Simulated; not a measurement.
# Re2O12Sr4Zn2, a composed functional: a self-consistent calculation at fixed positions

Program: an electronic-structure code (development build), plane waves with its own PAW datasets. The cell is a slab in vacuum. It was generated, and needn't be a real material.

## Input

Lengths are in Å, energies in eV and positions fractional. Keys for the starting density, mixing and convergence are left out.

```yaml
crystal:
  lattice:
    - [5.47396, 0.0, 0.0]
    - [-2.732709, -9.103127, 0.0]
    - [0.0, 0.0, 13.532096]
  atoms:
    - { symbol: Re, position: [0.437705, 0.522873, 0.02217], spin: 2.0 }
    - { symbol: Re, position: [0.212494, 0.992511, 0.194054], spin: 2.0 }
    - { symbol: O, position: [0.489059, 0.611509, 0.137456] }
    - { symbol: O, position: [0.251577, 0.077967, 0.332082] }
    - { symbol: O, position: [0.121179, 0.930614, 0.057274] }
    - { symbol: O, position: [0.854596, 0.359142, 0.250438] }
    - { symbol: O, position: [0.163602, 0.394789, 0.054636] }
    - { symbol: O, position: [0.926844, 0.860557, 0.238684] }
    - { symbol: O, position: [0.664933, 0.443686, 0.041035] }
    - { symbol: O, position: [0.424449, 0.863279, 0.229593] }
    - { symbol: O, position: [0.477944, 0.159972, 0.146674] }
    - { symbol: O, position: [0.213078, 0.618344, 0.31775] }
    - { symbol: O, position: [0.015553, 0.100655, 0.149773] }
    - { symbol: O, position: [0.715375, 0.579596, 0.317877] }
    - { symbol: Sr, position: [0.658266, 0.915225, 0.050745] }
    - { symbol: Sr, position: [0.392754, 0.355696, 0.23232] }
    - { symbol: Sr, position: [0.038817, 0.649362, 0.134724] }
    - { symbol: Sr, position: [0.746011, 0.072965, 0.32017] }
    - { symbol: Zn, position: [0.797407, 0.285215, 0.098733] }
    - { symbol: Zn, position: [0.563166, 0.738556, 0.284239] }
kpoints:
  mp_grid: { grid: [4, 2, 1], shift: [0.5, 0.0, 0.0] }
magnetization:
  spin_polarized: true
scf:
  occupations: { method: fermi_dirac }
hamiltonian:
  pseudopotentials: { kind: paw }
  xc: { exchange: slater, correlation: pbe }
basis:
  ecutwfc: 420
```

## Result

- Free energy: -47634.1931 eV per cell, -2381.7097 eV per atom (its zero depends on the PAW datasets)
- Energy extrapolated to zero smearing: -47634.0554 eV per cell
- Valence electrons: 166
- k-points at the start of the run: 4
- Spin: collinear
- Total spin moment of the cell: about -0.3 μB

Electrons near each atom are the smooth valence density's integral over a sphere (radii in Å: Re 1.40, O 0.95, Sr 1.40, Zn 1.40). The spheres may overlap, only waves up to 11 Å⁻¹ are summed, and the values aren't ionic charges. The spin moments are the program's own, from other spheres that don't overlap.

| Atom | Electrons | Spin moment, μB |
|---|---|---|
| Re 1 | 15.55 | 0.26 |
| Re 2 | 14.97 | 0.07 |
| O 3 | 5.71 | 0.10 |
| O 4 | 5.52 | 0.01 |
| O 5 | 5.58 | 0.01 |
| O 6 | 5.39 | -0.13 |
| O 7 | 5.80 | 0.02 |
| O 8 | 5.71 | 0.00 |
| O 9 | 5.89 | 0.03 |
| O 10 | 5.72 | -0.01 |
| O 11 | 5.68 | 0.00 |
| O 12 | 5.30 | -0.68 |
| O 13 | 5.71 | 0.01 |
| O 14 | 5.33 | -0.57 |
| Sr 15 | 7.99 | 0.00 |
| Sr 16 | 8.10 | 0.00 |
| Sr 17 | 8.04 | 0.01 |
| Sr 18 | 8.00 | 0.00 |
| Zn 19 | 11.58 | 0.00 |
| Zn 20 | 12.23 | -0.05 |

Long-wave Fourier components of the smooth valence density, as its integral over the cell times exp(-iG·r), in electrons:

| h k l | d, Å | Re | Im |
|---|---|---|---|
| 0 0 1 | 13.532 | 59.6 | -115 |
| 0 1 0 | 9.103 | -0.54 | 4.48 |
| 0 1 1 | 7.553 | -5.92 | -15.8 |
| 0 1 -1 | 7.553 | -16.0 | 4.38 |
| 0 0 2 | 6.766 | -29.7 | -41.6 |
| 0 1 2 | 5.430 | -30.9 | -9.96 |
| 0 1 -2 | 5.430 | -9.86 | -7.52 |
| 1 0 0 | 5.243 | -15.2 | -2.09 |
| 1 -1 0 | 5.242 | 10.6 | 1.69 |
| 1 0 1 | 4.889 | -7.47 | 4.92 |
| 1 0 -1 | 4.889 | -2.62 | -8.96 |
| 1 -1 1 | 4.888 | 2.46 | -2.71 |
| 1 -1 -1 | 4.888 | 9.19 | 4.36 |
| 0 2 0 | 4.552 | 18.8 | 0.20 |

This state isn't known to be the ground state.
